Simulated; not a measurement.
# Zr6Ga4, r2SCAN: a self-consistent calculation at fixed positions

Program: an electronic-structure code (development build), plane waves with its own PAW datasets. The cell is strained, with displaced atoms. It was generated, and needn't be a real material.

## Input

Lengths are in Å, energies in eV and positions fractional. Keys for the starting density, mixing and convergence are left out.

```yaml
crystal:
  lattice:
    - [7.397816, -0.046764, -0.078946]
    - [-0.046764, 7.391501, -0.036202]
    - [-0.039661, -0.018187, 3.821906]
  atoms:
    - { symbol: Zr, position: [0.994777, 0.028637, 0.00652] }
    - { symbol: Zr, position: [0.508617, 0.495835, 0.989048] }
    - { symbol: Zr, position: [0.148368, 0.690667, 0.487267] }
    - { symbol: Zr, position: [0.317909, 0.181698, 0.52143] }
    - { symbol: Zr, position: [0.814268, 0.319874, 0.474509] }
    - { symbol: Zr, position: [0.710748, 0.819501, 0.511055] }
    - { symbol: Ga, position: [0.371566, 0.879296, 0.034578] }
    - { symbol: Ga, position: [0.135733, 0.383305, 0.969198] }
    - { symbol: Ga, position: [0.641477, 0.118259, 0.990859] }
    - { symbol: Ga, position: [0.878343, 0.598862, 0.980116] }
kpoints:
  mp_grid: { grid: [3, 3, 5], shift: [0.0, 0.0, 0.5] }
magnetization:
  spin_polarized: false
scf:
  occupations: { method: gaussian, width: 0.0431 }
  lower_state_search: "off"
hamiltonian:
  pseudopotentials: { kind: paw }
  xc: r2scan
basis:
  ecutwfc: 500
```

## Result

- Free energy: -40336.3389 eV per cell, -4033.6339 eV per atom (its zero depends on the PAW datasets)
- Energy extrapolated to zero smearing: -40336.3324 eV per cell
- Valence electrons: 124
- k-points at the start of the run: 23
- Spin: not polarised

Electrons near each atom are the smooth valence density's integral over a sphere (radii in Å: Zr 1.40, Ga 1.40). The spheres may overlap, only waves up to 11 Å⁻¹ are summed, and the values aren't ionic charges.

| Atom | Electrons |
|---|---|
| Zr 1 | 9.98 |
| Zr 2 | 9.87 |
| Zr 3 | 9.85 |
| Zr 4 | 9.91 |
| Zr 5 | 9.99 |
| Zr 6 | 9.88 |
| Ga 7 | 12.19 |
| Ga 8 | 12.39 |
| Ga 9 | 12.38 |
| Ga 10 | 12.45 |

Long-wave Fourier components of the smooth valence density, as its integral over the cell times exp(-iG·r), in electrons:

| h k l | d, Å | Re | Im |
|---|---|---|---|
| 1 0 0 | 7.396 | 4.22 | 2.71 |
| 0 1 0 | 7.391 | -0.77 | -2.86 |
| 1 -1 0 | 5.262 | -11.2 | -1.42 |
| 1 1 0 | 5.195 | -10.8 | 0.75 |
| 0 0 1 | 3.821 | 25.7 | 1.58 |
| 2 0 0 | 3.698 | -7.39 | 0.37 |
| 0 2 0 | 3.695 | 0.31 | -0.92 |
| 1 0 -1 | 3.425 | -1.22 | -1.69 |
| 0 1 -1 | 3.408 | -3.61 | 0.54 |
| 0 1 1 | 3.381 | 0.94 | -5.46 |
| 1 0 1 | 3.366 | -2.09 | 0.85 |
| 2 -1 0 | 3.324 | 4.74 | -0.39 |
| 1 -2 0 | 3.323 | -10.5 | 5.48 |
| 2 1 0 | 3.290 | -10.4 | 3.35 |

This state isn't known to be the ground state.
